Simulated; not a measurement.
# Sr2Mo2O8, r2SCAN: a self-consistent calculation at fixed positions

Program: an electronic-structure code (development build), plane waves with its own PAW datasets. The cell matches entry 1533564 of the Crystallography Open Database, at 0.978 times its volume per atom.

## Input

Lengths are in Å, energies in eV and positions fractional. Keys for the starting density, mixing and convergence are left out.

```yaml
crystal:
  lattice:
    - [-2.67490672, 2.67490672, 5.96596957]
    - [2.67490672, -2.67490672, 5.96596957]
    - [2.67490672, 2.67490672, -5.96596957]
  atoms:
    - { symbol: Sr, position: [0.875, 0.625, 0.25] }
    - { symbol: Sr, position: [0.125, 0.375, 0.75] }
    - { symbol: Mo, position: [0.375, 0.125, 0.25] }
    - { symbol: Mo, position: [0.625, 0.875, 0.75] }
    - { symbol: O, position: [0.1579, 0.2806, 0.3519] }
    - { symbol: O, position: [0.7806, 0.9287, 0.1227] }
    - { symbol: O, position: [0.4287, 0.806, 0.1481] }
    - { symbol: O, position: [0.306, 0.6579, 0.3773] }
    - { symbol: O, position: [0.8421, 0.7194, 0.6481] }
    - { symbol: O, position: [0.2194, 0.0713, 0.8773] }
    - { symbol: O, position: [0.5713, 0.194, 0.8519] }
    - { symbol: O, position: [0.694, 0.3421, 0.6227] }
kpoints:
  mp_grid: { grid: [4, 4, 5], shift: [0.0, 0.0, 0.5] }
magnetization:
  spin_polarized: false
scf:
  occupations: { method: fermi_dirac }
  lower_state_search: "off"
hamiltonian:
  pseudopotentials: { kind: paw }
  xc: r2scan
basis:
  ecutwfc: 500
```

## Result

- Free energy: -21606.4856 eV per cell, -1800.5405 eV per atom (its zero depends on the PAW datasets)
- Energy extrapolated to zero smearing: -21606.4856 eV per cell
- Valence electrons: 96
- k-points at the start of the run: 42
- Spin: not polarised

Electrons near each atom are the smooth valence density's integral over a sphere (radii in Å: Sr 1.40, Mo 1.40, O 0.95). The spheres may overlap, only waves up to 11 Å⁻¹ are summed, and the values aren't ionic charges.

| Atom | Electrons |
|---|---|
| Sr 1 | 8.04 |
| Sr 2 | 8.04 |
| Mo 3 | 14.53 |
| Mo 4 | 14.53 |
| O 5 | 5.80 |
| O 6 | 5.80 |
| O 7 | 5.80 |
| O 8 | 5.80 |
| O 9 | 5.80 |
| O 10 | 5.80 |
| O 11 | 5.80 |
| O 12 | 5.80 |

Long-wave Fourier components of the smooth valence density, as its integral over the cell times exp(-iG·r), in electrons:

| h k l | d, Å | Re | Im |
|---|---|---|---|
| 0 1 0 | 4.882 | 10.5 | 0.00 |
| 0 1 -1 | 4.882 | 10.5 | 0.00 |
| 1 0 0 | 4.882 | -10.5 | 0.00 |
| 1 0 -1 | 4.882 | 10.5 | 0.00 |
| 0 2 -1 | 3.195 | 26.9 | 0.00 |
| 1 1 0 | 3.195 | -26.9 | 0.00 |
| 2 0 -1 | 3.195 | -26.9 | 0.00 |
| 1 1 -2 | 3.195 | 26.9 | 0.00 |
| 1 2 -1 | 3.192 | -12.1 | 0.00 |
| 1 2 -2 | 3.192 | 12.1 | 0.00 |
| 2 1 -2 | 3.192 | -12.1 | 0.00 |
| 2 1 -1 | 3.192 | -12.1 | 0.00 |
| 2 2 -2 | 2.983 | -7.47 | 0.00 |
| 1 -1 -1 | 2.675 | 2.76 | 0.00 |

This state isn't known to be the ground state.
